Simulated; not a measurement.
# Y2Cl2Ti2O8, r2SCAN: a self-consistent calculation at fixed positions

Program: an electronic-structure code (development build), plane waves with its own PAW datasets. The cell is a known structure type with other elements put in, at an estimated volume. It was generated, and needn't be a real material.

## Input

Lengths are in Å, energies in eV and positions fractional. Keys for the starting density, mixing and convergence are left out.

```yaml
crystal:
  lattice:
    - [5.14974084, 3.64199339, 0.0]
    - [5.14974084, -3.64199339, 0.0]
    - [2.02882718, 0.0, -6.5825232]
  atoms:
    - { symbol: "Y", position: [0.22105, 0.22105, 0.88962] }
    - { symbol: "Y", position: [0.77895, 0.77895, 0.11038] }
    - { symbol: Cl, position: [0.00979, 0.00979, 0.23778] }
    - { symbol: Cl, position: [0.99021, 0.99021, 0.76222] }
    - { symbol: Ti, position: [0.36315, 0.36315, 0.2692] }
    - { symbol: Ti, position: [0.63685, 0.63685, 0.7308] }
    - { symbol: O, position: [0.2958, 0.2958, 0.5338] }
    - { symbol: O, position: [0.7042, 0.7042, 0.4662] }
    - { symbol: O, position: [0.4583, 0.4583, 0.797] }
    - { symbol: O, position: [0.5417, 0.5417, 0.203] }
    - { symbol: O, position: [0.50958, 0.88778, 0.8468] }
    - { symbol: O, position: [0.11222, 0.49042, 0.1532] }
    - { symbol: O, position: [0.49042, 0.11222, 0.1532] }
    - { symbol: O, position: [0.88778, 0.50958, 0.8468] }
kpoints:
  mp_grid: { grid: [3, 3, 3], shift: [0.0, 0.0, 0.0] }
magnetization:
  spin_polarized: false
scf:
  occupations: { method: gaussian, width: 0.038 }
  lower_state_search: "off"
hamiltonian:
  pseudopotentials: { kind: paw }
  xc: r2scan
basis:
  ecutwfc: 500
```

## Result

- Free energy: -19456.3816 eV per cell, -1389.7415 eV per atom (its zero depends on the PAW datasets)
- Energy extrapolated to zero smearing: -19456.3747 eV per cell
- Valence electrons: 108
- k-points at the start of the run: 10
- Spin: not polarised

Electrons near each atom are the smooth valence density's integral over a sphere (radii in Å: Y 1.40, Cl 1.28, Ti 1.40, O 0.95). The spheres may overlap, only waves up to 11 Å⁻¹ are summed, and the values aren't ionic charges.

| Atom | Electrons |
|---|---|
| Y 1 | 8.77 |
| Y 2 | 8.77 |
| Cl 3 | 6.17 |
| Cl 4 | 6.17 |
| Ti 5 | 12.91 |
| Ti 6 | 12.91 |
| O 7 | 5.61 |
| O 8 | 5.61 |
| O 9 | 5.61 |
| O 10 | 5.61 |
| O 11 | 5.66 |
| O 12 | 5.66 |
| O 13 | 5.66 |
| O 14 | 5.66 |

Long-wave Fourier components of the smooth valence density, as its integral over the cell times exp(-iG·r), in electrons:

| h k l | d, Å | Re | Im |
|---|---|---|---|
| 0 0 1 | 6.582 | 17.3 | 0.00 |
| 0 1 0 | 5.855 | -15.0 | 0.00 |
| 1 0 0 | 5.855 | -15.0 | 0.00 |
| 1 1 0 | 4.921 | -23.6 | 0.00 |
| 0 1 1 | 4.814 | -3.62 | 0.00 |
| 1 0 1 | 4.814 | -3.62 | 0.00 |
| 1 1 1 | 4.653 | 16.5 | 0.00 |
| 0 1 -1 | 4.038 | 8.97 | 0.00 |
| 1 0 -1 | 4.038 | 8.97 | 0.00 |
| 1 -1 0 | 3.642 | 43.0 | 0.00 |
| 1 1 -1 | 3.480 | -27.4 | 0.00 |
| 0 0 2 | 3.291 | -26.3 | 0.00 |
| 1 1 2 | 3.207 | -5.55 | 0.00 |
| 1 -1 1 | 3.187 | -6.67 | 0.00 |

This state isn't known to be the ground state.
